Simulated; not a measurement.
# RbH, a composed functional: a self-consistent calculation at fixed positions

Program: an electronic-structure code (development build), plane waves with its own PAW datasets. The cell matches entry 4106785 of the Crystallography Open Database, at 1.033 times its volume per atom.

## Input

Lengths are in Å, energies in eV and positions fractional. Keys for the starting density, mixing and convergence are left out.

```yaml
crystal:
  lattice:
    - [0.0, 3.045721, 3.045721]
    - [3.045721, 0.0, 3.045721]
    - [3.045721, 3.045721, 0.0]
  atoms:
    - { symbol: Rb, position: [0.0, 0.0, 0.0] }
    - { symbol: H, position: [0.5, 0.5, 0.5] }
kpoints:
  mp_grid: { grid: [3, 3, 3], shift: [0, 0, 0] }
magnetization:
  spin_polarized: false
scf:
  occupations: { method: cold, width: 0.0149 }
hamiltonian:
  pseudopotentials: { kind: paw }
  xc: { exchange: pbe, correlation: pbe, exx: { coeff: 0.166 } }
basis:
  ecutwfc: 420
```

## Result

The hybrid ran on the mesh above. Its free energy and density were then corrected to a 5×5×5 mesh, by adding the change that a PBE run showed between the two meshes.

- Free energy: -3285.1235 eV per cell, -1642.5617 eV per atom (its zero depends on the PAW datasets)
- Valence electrons: 10
- k-points at the start of the run: 4
- Spin: not polarised

Electrons near each atom are the smooth valence density's integral over a sphere (radii in Å: Rb 1.40, H 0.66). The spheres may overlap, only waves up to 11 Å⁻¹ are summed, and the values aren't ionic charges.

| Atom | Electrons |
|---|---|
| Rb 1 | 7.45 |
| H 2 | 0.59 |

Long-wave Fourier components of the smooth valence density, as its integral over the cell times exp(-iG·r), in electrons:

| h k l | d, Å | Re | Im |
|---|---|---|---|
| 0 0 1 | 3.517 | 4.02 | 0.00 |
| 0 1 0 | 3.517 | 4.02 | 0.00 |
| 1 0 0 | 3.517 | 4.02 | 0.00 |
| 1 1 1 | 3.517 | 4.02 | 0.00 |
| 0 1 1 | 3.046 | 5.15 | 0.00 |
| 1 0 1 | 3.046 | 5.15 | 0.00 |
| 1 1 0 | 3.046 | 5.15 | 0.00 |
| 0 1 -1 | 2.154 | 2.76 | 0.00 |
| 1 0 -1 | 2.154 | 2.76 | 0.00 |
| 1 1 2 | 2.154 | 2.76 | 0.00 |
| 1 2 1 | 2.154 | 2.76 | 0.00 |
| 1 -1 0 | 2.154 | 2.76 | 0.00 |
| 2 1 1 | 2.154 | 2.76 | 0.00 |
| 0 1 2 | 1.837 | 1.02 | 0.00 |

This state isn't known to be the ground state.
